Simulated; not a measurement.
# Bi2N2Re6, a composed functional: a self-consistent calculation at fixed positions

Program: an electronic-structure code (development build), plane waves with its own PAW datasets. The cell is a known structure type with other elements put in, at an estimated volume. It was generated, and needn't be a real material.

## Input

Lengths are in Å, energies in eV and positions fractional. Keys for the starting density, mixing and convergence are left out.

```yaml
crystal:
  lattice:
    - [6.02097072, 0.0, 0.0]
    - [-3.01048586, 5.21432366, 0.0]
    - [-3.01048586, 1.73810755, 4.99464963]
  atoms:
    - { symbol: Bi, position: [0.0, 0.0, 0.0] }
    - { symbol: Bi, position: [0.5, 0.5, 0.5] }
    - { symbol: "N", position: [0.22288, 0.77712, 0.66864] }
    - { symbol: "N", position: [0.72288, 0.27712, 0.16864] }
    - { symbol: Re, position: [0.40564, 0.06156, 0.86632] }
    - { symbol: Re, position: [0.93844, 0.47776, 0.86632] }
    - { symbol: Re, position: [0.52224, 0.59436, 0.86632] }
    - { symbol: Re, position: [0.43844, 0.09436, 0.36632] }
    - { symbol: Re, position: [0.02224, 0.56156, 0.36632] }
    - { symbol: Re, position: [0.90564, 0.97776, 0.36632] }
kpoints:
  mp_grid: { grid: [4, 4, 4], shift: [0.0, 0.0, 0.5] }
magnetization:
  spin_polarized: false
scf:
  occupations: { method: fermi_dirac }
  lower_state_search: "off"
hamiltonian:
  pseudopotentials: { kind: paw }
  xc:
    exchange: { pbe: { weight: 1.0, kappa: 0.962, mu: 0.2203 } }
    correlation: lda
basis:
  ecutwfc: 420
```

## Result

- Free energy: -91532.2835 eV per cell, -9153.2283 eV per atom (its zero depends on the PAW datasets)
- Energy extrapolated to zero smearing: -91532.1505 eV per cell
- Valence electrons: 130
- k-points at the start of the run: 10
- Spin: not polarised

Electrons near each atom are the smooth valence density's integral over a sphere (radii in Å: Bi 1.40, N 1.02, Re 1.40). The spheres may overlap, only waves up to 11 Å⁻¹ are summed, and the values aren't ionic charges.

| Atom | Electrons |
|---|---|
| Bi 1 | 13.53 |
| Bi 2 | 13.53 |
| N 3 | 5.06 |
| N 4 | 5.06 |
| Re 5 | 13.84 |
| Re 6 | 13.84 |
| Re 7 | 13.84 |
| Re 8 | 13.84 |
| Re 9 | 13.84 |
| Re 10 | 13.84 |

Long-wave Fourier components of the smooth valence density, as its integral over the cell times exp(-iG·r), in electrons:

| h k l | d, Å | Re | Im |
|---|---|---|---|
| 1 -1 0 | 4.280 | 0.02 | -16.7 |
| 0 1 1 | 4.280 | 0.02 | -16.7 |
| 1 0 -1 | 4.280 | 0.02 | 16.7 |
| 0 1 -1 | 3.042 | 11.7 | 7.56 |
| 1 0 1 | 3.042 | 11.7 | -7.56 |
| 1 -1 -2 | 3.042 | 11.7 | 7.56 |
| 1 1 0 | 3.010 | 4.14 | 0.00 |
| 1 -2 -1 | 3.010 | 4.14 | 0.00 |
| 2 -1 -1 | 3.010 | 4.14 | 0.00 |
| 1 1 -1 | 2.578 | -14.2 | -12.6 |
| 1 -2 0 | 2.578 | 14.2 | -12.6 |
| 1 1 1 | 2.578 | 14.2 | -12.6 |
| 1 -2 -2 | 2.578 | -14.2 | -12.6 |
| 2 -1 0 | 2.578 | -14.2 | 12.6 |

This state isn't known to be the ground state.
